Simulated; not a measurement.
# LaO2, BLYP: a self-consistent calculation at fixed positions

Program: an electronic-structure code (development build), plane waves with its own PAW datasets. The cell is a known structure type with other elements put in, then strained and with its atoms displaced. It was generated, and needn't be a real material.

## Input

Lengths are in Å, energies in eV and positions fractional. Keys for the starting density, mixing and convergence are left out.

```yaml
crystal:
  lattice:
    - [-0.061268, 2.799871, 2.767946]
    - [2.845438, -0.096817, 2.803495]
    - [2.808418, 2.7984, -0.059796]
  atoms:
    - { symbol: La, position: [0.064426, 0.924661, 0.98937] }
    - { symbol: O, position: [0.301597, 0.206409, 0.242928] }
    - { symbol: O, position: [0.76627, 0.718624, 0.768171] }
kpoints:
  mp_grid: { grid: [6, 5, 6], shift: [0.5, 0.5, 0.0] }
magnetization:
  spin_polarized: false
scf:
  occupations: { method: fermi_dirac }
  lower_state_search: "off"
hamiltonian:
  pseudopotentials: { kind: paw }
  xc: blyp
basis:
  ecutwfc: 420
```

## Result

- Free energy: -7410.8315 eV per cell, -2470.2772 eV per atom (its zero depends on the PAW datasets)
- Energy extrapolated to zero smearing: -7410.7535 eV per cell
- Valence electrons: 23
- k-points at the start of the run: 90
- Spin: not polarised

Electrons near each atom are the smooth valence density's integral over a sphere (radii in Å: La 1.40, O 0.95). The spheres may overlap, only waves up to 11 Å⁻¹ are summed, and the values aren't ionic charges.

| Atom | Electrons |
|---|---|
| La 1 | 8.32 |
| O 2 | 5.59 |
| O 3 | 5.61 |

Long-wave Fourier components of the smooth valence density, as its integral over the cell times exp(-iG·r), in electrons:

| h k l | d, Å | Re | Im |
|---|---|---|---|
| 0 1 0 | 3.344 | 4.68 | 2.29 |
| 1 0 0 | 3.288 | 3.32 | -1.63 |
| 0 0 1 | 3.288 | 5.48 | 0.29 |
| 1 1 1 | 3.196 | 4.44 | 0.61 |
| 0 1 1 | 2.856 | -5.31 | 0.20 |
| 1 0 1 | 2.845 | -4.96 | 0.91 |
| 1 1 0 | 2.814 | -5.01 | 0.06 |
| 1 -1 0 | 2.052 | 6.59 | -3.90 |
| 0 1 -1 | 2.036 | 7.38 | 2.26 |
| 1 0 -1 | 2.014 | 7.21 | -1.73 |
| 1 2 1 | 1.995 | 7.04 | 2.14 |
| 1 1 2 | 1.982 | 7.27 | -0.01 |
| 2 1 1 | 1.968 | 7.04 | -1.68 |
| 1 -1 1 | 1.746 | 0.22 | -0.35 |

This state isn't known to be the ground state.
